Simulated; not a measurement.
# Se8Cs2Cu4Ta2, PBE: a self-consistent calculation at fixed positions

Program: an electronic-structure code (development build), plane waves with its own PAW datasets. The cell is a slab in vacuum. It was generated, and needn't be a real material.

## Input

Lengths are in Å, energies in eV and positions fractional. Keys for the starting density, mixing and convergence are left out.

```yaml
crystal:
  lattice:
    - [9.523746, 0.0, 0.0]
    - [-1.619692, -10.202452, 0.0]
    - [0.0, 0.0, 15.074588]
  atoms:
    - { symbol: Se, position: [0.629814, 0.456807, 0.110621] }
    - { symbol: Se, position: [0.154043, 0.606721, 0.08352] }
    - { symbol: Cs, position: [0.498561, 0.713759, 0.228117] }
    - { symbol: Cs, position: [0.953565, 0.46407, 0.267872] }
    - { symbol: Cu, position: [0.813974, 0.059675, 0.165333] }
    - { symbol: Cu, position: [0.480379, 0.004604, 0.016952] }
    - { symbol: Cu, position: [0.511957, 0.288099, 0.216353] }
    - { symbol: Cu, position: [0.103206, 0.834971, 0.131791] }
    - { symbol: Ta, position: [0.67443, 0.242202, 0.068714] }
    - { symbol: Ta, position: [0.940329, 0.881919, 0.280672] }
    - { symbol: Se, position: [0.925342, 0.240652, 0.065903] }
    - { symbol: Se, position: [0.255798, 0.291979, 0.217194] }
    - { symbol: Se, position: [0.845514, 0.834738, 0.131611] }
    - { symbol: Se, position: [0.192553, 0.884973, 0.285834] }
    - { symbol: Se, position: [0.561552, 0.066795, 0.167205] }
    - { symbol: Se, position: [0.225994, 0.999666, 0.022243] }
kpoints:
  mp_grid: { grid: [2, 2, 1], shift: [0.5, 0.5, 0.0] }
magnetization:
  spin_polarized: false
scf:
  occupations: { method: fermi_dirac }
  lower_state_search: "off"
hamiltonian:
  pseudopotentials: { kind: paw }
  xc: pbe
basis:
  ecutwfc: 420
```

## Result

- Free energy: -101456.9853 eV per cell, -6341.0616 eV per atom (its zero depends on the PAW datasets)
- Energy extrapolated to zero smearing: -101456.7085 eV per cell
- Valence electrons: 248
- k-points at the start of the run: 2
- Spin: not polarised

Electrons near each atom are the smooth valence density's integral over a sphere (radii in Å: Se 1.40, Cs 1.40, Cu 1.40, Ta 1.40). The spheres may overlap, only waves up to 11 Å⁻¹ are summed, and the values aren't ionic charges.

| Atom | Electrons |
|---|---|
| Se 1 | 15.06 |
| Se 2 | 14.72 |
| Cs 3 | 6.68 |
| Cs 4 | 6.68 |
| Cu 5 | 18.48 |
| Cu 6 | 18.26 |
| Cu 7 | 18.38 |
| Cu 8 | 18.43 |
| Ta 9 | 11.19 |
| Ta 10 | 11.01 |
| Se 11 | 15.02 |
| Se 12 | 14.73 |
| Se 13 | 15.08 |
| Se 14 | 15.05 |
| Se 15 | 15.15 |
| Se 16 | 14.79 |

Long-wave Fourier components of the smooth valence density, as its integral over the cell times exp(-iG·r), in electrons:

| h k l | d, Å | Re | Im |
|---|---|---|---|
| 0 0 1 | 15.075 | 128 | -167 |
| 0 1 0 | 10.203 | 59.3 | -15.0 |
| 1 0 0 | 9.406 | 4.31 | 0.54 |
| 0 1 1 | 8.449 | 26.9 | -46.9 |
| 0 1 -1 | 8.449 | 42.0 | 14.7 |
| 1 0 1 | 7.980 | -0.42 | 0.23 |
| 1 0 -1 | 7.980 | -9.98 | 15.1 |
| 0 0 2 | 7.537 | -27.9 | -120 |
| 1 -1 0 | 7.529 | -23.6 | -44.8 |
| 1 -1 1 | 6.735 | -60.5 | -19.9 |
| 1 -1 -1 | 6.735 | -2.66 | -14.4 |
| 1 1 0 | 6.431 | 32.2 | 41.1 |
| 0 1 2 | 6.062 | -9.74 | -18.2 |
| 0 1 -2 | 6.062 | 21.2 | 16.1 |

This state isn't known to be the ground state.
